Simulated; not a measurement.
# Mg2S2O8Au, r2SCAN: a self-consistent calculation at fixed positions

Program: an electronic-structure code (development build), plane waves with its own PAW datasets. The cell is a crystal's, with a point defect. It was generated, and needn't be a real material.

## Input

Lengths are in Å, energies in eV and positions fractional. Keys for the starting density, mixing and convergence are left out.

```yaml
crystal:
  lattice:
    - [2.707111, 4.097355, -0.01578]
    - [2.697877, -4.091292, 0.020044]
    - [-0.005353, 0.029529, -6.783385]
  atoms:
    - { symbol: Mg, position: [0.985144, 0.996352, 0.008633] }
    - { symbol: Mg, position: [0.006342, 0.992848, 0.492763] }
    - { symbol: S, position: [0.36968, 0.627606, 0.751252] }
    - { symbol: S, position: [0.62268, 0.362983, 0.246441] }
    - { symbol: O, position: [0.254099, 0.741939, 0.938668] }
    - { symbol: O, position: [0.746359, 0.256294, 0.444991] }
    - { symbol: O, position: [0.755386, 0.255316, 0.064394] }
    - { symbol: O, position: [0.25421, 0.747804, 0.553923] }
    - { symbol: O, position: [0.704771, 0.779573, 0.74855] }
    - { symbol: O, position: [0.289014, 0.217295, 0.252891] }
    - { symbol: O, position: [0.777007, 0.717661, 0.248457] }
    - { symbol: O, position: [0.23084, 0.27937, 0.744507] }
    - { symbol: Au, position: [0.778556, 0.373899, 0.806233] }
kpoints:
  mp_grid: { grid: [4, 4, 3], shift: [0.5, 0.0, 0.5] }
magnetization:
  spin_polarized: false
scf:
  occupations: { method: gaussian, width: 0.168 }
  lower_state_search: "off"
hamiltonian:
  pseudopotentials: { kind: paw }
  xc: r2scan
basis:
  ecutwfc: 500
```

## Result

- Free energy: -23370.8920 eV per cell, -1797.7609 eV per atom (its zero depends on the PAW datasets)
- Energy extrapolated to zero smearing: -23370.8796 eV per cell
- Valence electrons: 99
- k-points at the start of the run: 24
- Spin: not polarised

Electrons near each atom are the smooth valence density's integral over a sphere (radii in Å: Mg 1.40, S 1.32, O 0.95, Au 1.40). The spheres may overlap, only waves up to 11 Å⁻¹ are summed, and the values aren't ionic charges.

| Atom | Electrons |
|---|---|
| Mg 1 | 9.20 |
| Mg 2 | 9.17 |
| S 3 | 8.46 |
| S 4 | 8.34 |
| O 5 | 5.84 |
| O 6 | 5.75 |
| O 7 | 6.04 |
| O 8 | 5.75 |
| O 9 | 5.97 |
| O 10 | 5.94 |
| O 11 | 5.84 |
| O 12 | 5.87 |
| Au 13 | 18.36 |

Long-wave Fourier components of the smooth valence density, as its integral over the cell times exp(-iG·r), in electrons:

| h k l | d, Å | Re | Im |
|---|---|---|---|
| 0 0 1 | 6.783 | 5.45 | 15.0 |
| 1 0 0 | 4.516 | 12.2 | 15.1 |
| 0 1 0 | 4.506 | -0.05 | -10.3 |
| 1 -1 0 | 4.094 | 1.39 | -8.16 |
| 1 0 1 | 3.765 | 0.17 | 7.11 |
| 0 1 -1 | 3.764 | -1.19 | 6.66 |
| 1 0 -1 | 3.753 | 1.93 | 4.89 |
| 0 1 1 | 3.743 | -5.93 | -13.2 |
| 1 -1 1 | 3.519 | -10.1 | -11.9 |
| 1 -1 -1 | 3.492 | 2.58 | 9.79 |
| 0 0 2 | 3.392 | -5.50 | 7.87 |
| 0 1 -2 | 2.718 | 16.9 | 11.7 |
| 1 0 2 | 2.716 | 9.25 | -6.80 |
| 1 0 -2 | 2.707 | 21.4 | -8.68 |

This state isn't known to be the ground state.
